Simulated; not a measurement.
# ThPb, r2SCAN: a self-consistent calculation at fixed positions

Program: an electronic-structure code (development build), plane waves with its own PAW datasets. The cell is strained, with displaced atoms. It was generated, and needn't be a real material.

## Input

Lengths are in Å, energies in eV and positions fractional. Keys for the starting density, mixing and convergence are left out.

```yaml
crystal:
  lattice:
    - [4.677132, -0.174051, -0.094802]
    - [-0.174051, 4.527839, -0.005291]
    - [-0.117726, -0.00657, 5.541746]
  atoms:
    - { symbol: Th, position: [0.566373, 0.538278, 0.447926] }
    - { symbol: Pb, position: [0.030918, 0.023848, 0.978526] }
kpoints:
  mp_grid: { grid: [4, 4, 3], shift: [0.5, 0.0, 0.5] }
magnetization:
  spin_polarized: false
scf:
  occupations: { method: methfessel_paxton, width: 0.0215 }
  lower_state_search: "off"
hamiltonian:
  pseudopotentials: { kind: paw }
  xc: r2scan
basis:
  ecutwfc: 500
```

## Result

- Free energy: -25162.6255 eV per cell, -12581.3127 eV per atom (its zero depends on the PAW datasets)
- Energy extrapolated to zero smearing: -25162.6254 eV per cell
- Valence electrons: 26
- k-points at the start of the run: 24
- Spin: not polarised

Electrons near each atom are the smooth valence density's integral over a sphere (radii in Å: Th 1.40, Pb 1.40). The spheres may overlap, only waves up to 11 Å⁻¹ are summed, and the values aren't ionic charges.

| Atom | Electrons |
|---|---|
| Th 1 | 8.24 |
| Pb 2 | 11.85 |

Long-wave Fourier components of the smooth valence density, as its integral over the cell times exp(-iG·r), in electrons:

| h k l | d, Å | Re | Im |
|---|---|---|---|
| 0 0 1 | 5.538 | 3.67 | -1.09 |
| 1 0 0 | 4.664 | 4.08 | 0.77 |
| 0 1 0 | 4.518 | 3.82 | 0.05 |
| 1 0 -1 | 3.643 | 12.2 | -6.36 |
| 0 1 -1 | 3.509 | 12.3 | -5.01 |
| 1 0 1 | 3.496 | 13.3 | -0.94 |
| 0 1 1 | 3.493 | 13.3 | 0.29 |
| 1 -1 0 | 3.375 | 12.7 | -1.15 |
| 1 1 0 | 3.129 | 10.3 | -4.97 |
| 1 -1 -1 | 2.917 | 4.09 | 0.35 |
| 1 -1 1 | 2.849 | 3.71 | 0.14 |
| 0 0 2 | 2.769 | 9.10 | 3.83 |
| 1 1 -1 | 2.761 | 4.21 | -0.54 |
| 1 1 1 | 2.689 | 3.55 | -0.39 |

This state isn't known to be the ground state.
